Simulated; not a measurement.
# CrF6Mg, PBE +U: a self-consistent calculation at fixed positions

Program: an electronic-structure code (development build), plane waves with its own PAW datasets. The cell is strained, with displaced atoms. It was generated, and needn't be a real material.

## Input

Lengths are in Å, energies in eV and positions fractional. Keys for the starting density, mixing and convergence are left out.

```yaml
crystal:
  lattice:
    - [4.885825, -0.004677, 0.013356]
    - [-2.446963, 4.239421, -0.018832]
    - [0.014194, -2.836796, 4.273731]
  atoms:
    - { symbol: Cr, position: [0.025963, 0.011738, 0.013965] }
    - { symbol: F, position: [0.253551, 0.899951, 0.760454] }
    - { symbol: F, position: [0.866777, 0.10489, 0.762543] }
    - { symbol: F, position: [0.655723, 0.519837, 0.759521] }
    - { symbol: F, position: [0.760311, 0.100099, 0.252281] }
    - { symbol: F, position: [0.157606, 0.910027, 0.257618] }
    - { symbol: F, position: [0.346885, 0.498675, 0.246624] }
    - { symbol: Mg, position: [0.511701, 0.009468, 0.508517] }
kpoints:
  mp_grid: { grid: [5, 5, 4], shift: [0.0, 0.0, 0.0] }
magnetization:
  spin_polarized: true
scf:
  occupations: { method: gaussian, width: 0.0851 }
hamiltonian:
  pseudopotentials: { kind: paw }
  xc: pbe
  hubbard:
    projectors: all-electron-ortho-atomic
    sites: [{ species: Cr, l: d, u_eff: 3.73 }]
basis:
  ecutwfc: 420
```

## Result

- Free energy: -10154.3213 eV per cell, -1269.2902 eV per atom (its zero depends on the PAW datasets)
- Energy extrapolated to zero smearing: -10154.3213 eV per cell
- Valence electrons: 66
- k-points at the start of the run: 51
- Spin: collinear
- Total spin moment of the cell: about 2.0 μB

Electrons near each atom are the smooth valence density's integral over a sphere (radii in Å: Cr 1.40, F 0.96, Mg 1.40). The spheres may overlap, only waves up to 11 Å⁻¹ are summed, and the values aren't ionic charges. The spin moments are the program's own, from other spheres that don't overlap.

| Atom | Electrons | Spin moment, μB |
|---|---|---|
| Cr 1 | 15.51 | 1.58 |
| F 2 | 6.80 | 0.01 |
| F 3 | 6.77 | 0.00 |
| F 4 | 6.78 | -0.01 |
| F 5 | 6.78 | 0.00 |
| F 6 | 6.80 | 0.01 |
| F 7 | 6.81 | 0.01 |
| Mg 8 | 10.99 | 0.00 |

Eigenvalues of the Hubbard occupation matrices (spin up; spin down):

- Cr 1 3d: 0.28 0.34 0.34 0.97 0.97; 0.14 0.14 0.19 0.28 0.29

Long-wave Fourier components of the smooth valence density, as its integral over the cell times exp(-iG·r), in electrons:

| h k l | d, Å | Re | Im |
|---|---|---|---|
| 0 0 1 | 4.266 | 3.79 | -0.53 |
| 0 1 -1 | 4.029 | 3.54 | 0.39 |
| 1 0 0 | 4.018 | 3.34 | -1.59 |
| 1 -1 0 | 4.013 | 3.74 | -0.13 |
| 1 -1 1 | 3.545 | 24.6 | -1.63 |
| 1 0 -1 | 3.525 | 24.5 | -0.89 |
| 0 1 0 | 3.523 | 24.8 | -0.97 |
| 0 1 -2 | 2.560 | 8.66 | -0.33 |
| 1 0 1 | 2.554 | 8.23 | -2.39 |
| 1 -1 -1 | 2.544 | 8.81 | 0.07 |
| 1 -2 1 | 2.447 | 1.62 | -1.38 |
| 1 1 -1 | 2.443 | 1.61 | -1.47 |
| 2 -1 0 | 2.443 | 1.61 | -0.93 |
| 1 -1 2 | 2.198 | 0.71 | -1.78 |

This state isn't known to be the ground state.
